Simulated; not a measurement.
# Hf2I6, PBEsol with spin-orbit coupling: a self-consistent calculation at fixed positions

Program: an electronic-structure code (development build), plane waves with its own PAW datasets. The cell is a known structure type with other elements put in, then strained and with its atoms displaced. It was generated, and needn't be a real material.

## Input

Lengths are in Å, energies in eV and positions fractional. Keys for the starting density, mixing and convergence are left out.

```yaml
crystal:
  lattice:
    - [3.543556, 6.343541, -0.107804]
    - [-3.596613, 6.374174, -0.093453]
    - [-0.013143, -0.106419, 6.78997]
  atoms:
    - { symbol: Hf, position: [0.042954, 0.987109, 0.065136] }
    - { symbol: Hf, position: [0.031369, 0.994282, 0.533608] }
    - { symbol: I, position: [0.305644, 0.690849, 0.265475] }
    - { symbol: I, position: [0.293105, 0.012274, 0.75007] }
    - { symbol: I, position: [0.014608, 0.337305, 0.283015] }
    - { symbol: I, position: [0.664245, 0.333305, 0.77376] }
    - { symbol: I, position: [0.683257, 0.009251, 0.255066] }
    - { symbol: I, position: [0.056256, 0.625376, 0.707143] }
kpoints:
  mp_grid: { grid: [3, 3, 3], shift: [0.5, 0.0, 0.5] }
magnetization:
  noncollinear: true
  spin_orbit: true
scf:
  occupations: { method: fermi_dirac }
hamiltonian:
  pseudopotentials: { kind: paw_fr }
  xc: pbesol
basis:
  ecutwfc: 420
```

## Result

- Free energy: -75848.3496 eV per cell, -9481.0437 eV per atom (its zero depends on the PAW datasets)
- Energy extrapolated to zero smearing: -75848.2900 eV per cell
- Valence electrons: 154
- k-points at the start of the run: 14
- Spin: spinor wavefunctions, with every site's spin moment under 0.01 μB

Electrons near each atom are the smooth valence density's integral over a sphere (radii in Å: Hf 1.40, I 1.40). The spheres may overlap, only waves up to 11 Å⁻¹ are summed, and the values aren't ionic charges.

| Atom | Electrons |
|---|---|
| Hf 1 | 24.08 |
| Hf 2 | 24.12 |
| I 3 | 15.32 |
| I 4 | 15.30 |
| I 5 | 15.10 |
| I 6 | 15.08 |
| I 7 | 15.11 |
| I 8 | 15.09 |

Long-wave Fourier components of the smooth valence density, as its integral over the cell times exp(-iG·r), in electrons:

| h k l | d, Å | Re | Im |
|---|---|---|---|
| 0 0 1 | 6.787 | -8.27 | -4.68 |
| 1 1 0 | 6.356 | 50.2 | -5.94 |
| 0 1 0 | 6.248 | 44.9 | -0.52 |
| 1 0 0 | 6.203 | 51.0 | -18.9 |
| 1 1 -1 | 4.714 | 0.52 | -0.37 |
| 0 1 -1 | 4.624 | -2.68 | 5.96 |
| 1 0 -1 | 4.623 | -11.2 | 8.07 |
| 0 1 1 | 4.570 | 5.84 | -10.4 |
| 1 1 1 | 4.568 | 4.51 | -3.13 |
| 1 0 1 | 4.536 | -5.01 | -2.23 |
| 1 2 0 | 3.658 | 11.6 | -3.58 |
| 2 1 0 | 3.631 | -0.85 | -15.2 |
| 1 -1 0 | 3.570 | -0.62 | -9.29 |
| 0 0 2 | 3.394 | -34.1 | -16.4 |

This state isn't known to be the ground state.
